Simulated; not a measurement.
# SrGe2Cd2, HSE06: a self-consistent calculation at fixed positions

Program: an electronic-structure code (development build), plane waves with its own PAW datasets. The cell is strained, with displaced atoms. It was generated, and needn't be a real material.

## Input

Lengths are in Å, energies in eV and positions fractional. Keys for the starting density, mixing and convergence are left out.

```yaml
crystal:
  lattice:
    - [0.034778, 4.417778, 0.060573]
    - [4.425292, 0.034778, 0.001219]
    - [2.22848, 2.149034, -5.753162]
  atoms:
    - { symbol: Sr, position: [0.007533, 0.031127, 0.010719] }
    - { symbol: Ge, position: [0.39773, 0.39956, 0.20096] }
    - { symbol: Ge, position: [0.603755, 0.590911, 0.776388] }
    - { symbol: Cd, position: [0.762187, 0.253943, 0.51246] }
    - { symbol: Cd, position: [0.28565, 0.715368, 0.464021] }
kpoints:
  mp_grid: { grid: [3, 3, 2], shift: [0, 0, 0] }
magnetization:
  spin_polarized: false
scf:
  occupations: { method: fermi_dirac }
hamiltonian:
  pseudopotentials: { kind: paw }
  xc: hse06
basis:
  ecutwfc: 420
```

## Result

The hybrid ran on the mesh above. Its free energy and density were then corrected to a 4×4×3 mesh, by adding the change that a PBE run showed between the two meshes.

- Free energy: -28655.8121 eV per cell, -5731.1624 eV per atom (its zero depends on the PAW datasets)
- Valence electrons: 78
- k-points at the start of the run: 10
- Spin: not polarised

Electrons near each atom are the smooth valence density's integral over a sphere (radii in Å: Sr 1.40, Ge 1.40, Cd 1.40). The spheres may overlap, only waves up to 11 Å⁻¹ are summed, and the values aren't ionic charges.

| Atom | Electrons |
|---|---|
| Sr 1 | 8.05 |
| Ge 2 | 13.06 |
| Ge 3 | 13.01 |
| Cd 4 | 18.84 |
| Cd 5 | 18.88 |

Long-wave Fourier components of the smooth valence density, as its integral over the cell times exp(-iG·r), in electrons:

| h k l | d, Å | Re | Im |
|---|---|---|---|
| 0 0 1 | 5.782 | -21.4 | -2.69 |
| 1 0 0 | 4.163 | -14.1 | 0.14 |
| 0 1 0 | 4.133 | -16.3 | -2.17 |
| 0 1 1 | 4.132 | -2.20 | -1.88 |
| 1 0 1 | 4.089 | -13.7 | -1.68 |
| 1 1 1 | 3.151 | -2.92 | -0.12 |
| 1 -1 0 | 3.102 | -1.86 | 6.62 |
| 1 0 -1 | 2.944 | 18.0 | -1.83 |
| 0 1 -1 | 2.907 | 10.4 | -0.87 |
| 0 1 2 | 2.906 | 2.56 | -2.53 |
| 0 0 2 | 2.891 | 12.3 | 0.68 |
| 1 0 2 | 2.866 | 18.4 | 0.33 |
| 1 1 0 | 2.789 | 35.4 | -2.22 |
| 1 -1 -1 | 2.755 | 30.1 | -6.99 |

This state isn't known to be the ground state.
